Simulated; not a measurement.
# USn3, RPBE: a self-consistent calculation at fixed positions

Program: an electronic-structure code (development build), plane waves with its own PAW datasets. The cell matches entry 1540808 of the Crystallography Open Database, at 1.032 times its volume per atom.

## Input

Lengths are in Å, energies in eV and positions fractional. Keys for the starting density, mixing and convergence are left out.

```yaml
crystal:
  lattice:
    - [4.65853655, 0.0, 0.0]
    - [0.0, 4.65853655, 0.0]
    - [0.0, 0.0, 4.65853655]
  atoms:
    - { symbol: U, position: [0.0, 0.0, 0.0] }
    - { symbol: Sn, position: [0.0, 0.5, 0.5] }
    - { symbol: Sn, position: [0.5, 0.0, 0.5] }
    - { symbol: Sn, position: [0.5, 0.5, 0.0] }
kpoints:
  mp_grid: { grid: [4, 4, 4], shift: [0.5, 0.5, 0.5] }
magnetization:
  spin_polarized: false
scf:
  occupations: { method: fermi_dirac }
  lower_state_search: "off"
hamiltonian:
  pseudopotentials: { kind: paw }
  xc: rpbe
basis:
  ecutwfc: 420
```

## Result

- Free energy: -32208.3630 eV per cell, -8052.0907 eV per atom (its zero depends on the PAW datasets)
- Energy extrapolated to zero smearing: -32208.2527 eV per cell
- Valence electrons: 56
- k-points at the start of the run: 4
- Spin: not polarised

Electrons near each atom are the smooth valence density's integral over a sphere (radii in Å: U 1.40, Sn 1.40). The spheres may overlap, only waves up to 11 Å⁻¹ are summed, and the values aren't ionic charges.

| Atom | Electrons |
|---|---|
| U 1 | 10.87 |
| Sn 2 | 12.26 |
| Sn 3 | 12.26 |
| Sn 4 | 12.26 |

Long-wave Fourier components of the smooth valence density, as the integral over the cell of the density times exp(-iG·r), in electrons:

| h k l | d, Å | Re | Im |
|---|---|---|---|
| 0 0 1 | 4.659 | -1.63 | 0.00 |
| 0 1 0 | 4.659 | -1.63 | 0.00 |
| 1 0 0 | 4.659 | -1.63 | 0.00 |
| 0 1 1 | 3.294 | -2.60 | 0.00 |
| 0 1 -1 | 3.294 | -2.60 | 0.00 |
| 1 0 1 | 3.294 | -2.60 | 0.00 |
| 1 0 -1 | 3.294 | -2.60 | 0.00 |
| 1 1 0 | 3.294 | -2.60 | 0.00 |
| 1 -1 0 | 3.294 | -2.60 | 0.00 |
| 1 1 1 | 2.690 | 26.5 | 0.00 |
| 1 1 -1 | 2.690 | 26.5 | 0.00 |
| 1 -1 1 | 2.690 | 26.5 | 0.00 |
| 1 -1 -1 | 2.690 | 26.5 | 0.00 |
| 0 0 2 | 2.329 | 22.1 | 0.00 |

This state isn't known to be the ground state.
